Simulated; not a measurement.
# C4O4, a composed functional: a self-consistent calculation at fixed positions

Program: an electronic-structure code (development build), plane waves with its own PAW datasets. The cell is strained, with displaced atoms. It was generated, and needn't be a real material.

## Input

Lengths are in Å, energies in eV and positions fractional. Keys for the starting density, mixing and convergence are left out.

```yaml
crystal:
  lattice:
    - [5.79597422, -0.0242621, 0.02769436]
    - [-0.0242621, 5.79601553, -0.0296077]
    - [0.02769436, -0.0296077, 5.8034398]
  atoms:
    - { symbol: C, position: [0.96601919, 0.96275952, 0.96084095] }
    - { symbol: C, position: [0.54529731, 0.04779352, 0.45303808] }
    - { symbol: C, position: [0.45686526, 0.54584174, 0.01588494] }
    - { symbol: C, position: [0.05490464, 0.48749332, 0.54777803] }
    - { symbol: O, position: [0.08707746, 0.06379605, 0.05254727] }
    - { symbol: O, position: [0.43474003, 0.92649088, 0.5675224] }
    - { symbol: O, position: [0.54345358, 0.44477913, 0.93283438] }
    - { symbol: O, position: [0.93762474, 0.57447219, 0.43325431] }
kpoints:
  mp_grid: { grid: [2, 2, 2], shift: [0, 0, 0] }
magnetization:
  spin_polarized: false
scf:
  occupations: { method: fermi_dirac }
hamiltonian:
  pseudopotentials: { kind: paw }
  xc: { exchange: pbesol, correlation: pbesol, exx: { coeff: 0.325 } }
basis:
  ecutwfc: 420
```

## Result

The hybrid ran on the mesh above. Its free energy and density were then corrected to a 3×3×3 mesh, by adding the change that a PBEsol run showed between the two meshes.

- Free energy: -3232.9951 eV per cell, -404.1244 eV per atom (its zero depends on the PAW datasets)
- Valence electrons: 40
- k-points at the start of the run: 8
- Spin: not polarised

Electrons near each atom are the smooth valence density's integral over a sphere (radii in Å: C 1.06, O 0.95). The spheres may overlap, only waves up to 11 Å⁻¹ are summed, and the values aren't ionic charges.

| Atom | Electrons |
|---|---|
| C 1 | 5.18 |
| C 2 | 4.56 |
| C 3 | 6.15 |
| C 4 | 4.99 |
| O 5 | 6.18 |
| O 6 | 5.97 |
| O 7 | 6.53 |
| O 8 | 6.11 |

Long-wave Fourier components of the smooth valence density, as its integral over the cell times exp(-iG·r), in electrons:

| h k l | d, Å | Re | Im |
|---|---|---|---|
| 0 0 1 | 5.803 | 0.47 | 0.98 |
| 0 1 0 | 5.796 | -0.24 | 1.48 |
| 1 0 0 | 5.796 | -0.63 | -1.90 |
| 0 1 -1 | 4.122 | 0.32 | -4.52 |
| 1 0 1 | 4.120 | 0.04 | -5.73 |
| 1 -1 0 | 4.115 | 0.64 | -4.43 |
| 1 0 -1 | 4.081 | -0.96 | 3.30 |
| 1 1 0 | 4.081 | 0.11 | -3.57 |
| 0 1 1 | 4.080 | -0.05 | -5.30 |
| 1 -1 1 | 3.379 | 22.8 | 0.24 |
| 1 1 -1 | 3.339 | 22.2 | -2.88 |
| 1 1 1 | 3.338 | 22.4 | 0.46 |
| 1 -1 -1 | 3.335 | 24.2 | 0.38 |
| 0 0 2 | 2.901 | 19.1 | 1.08 |

This state isn't known to be the ground state.
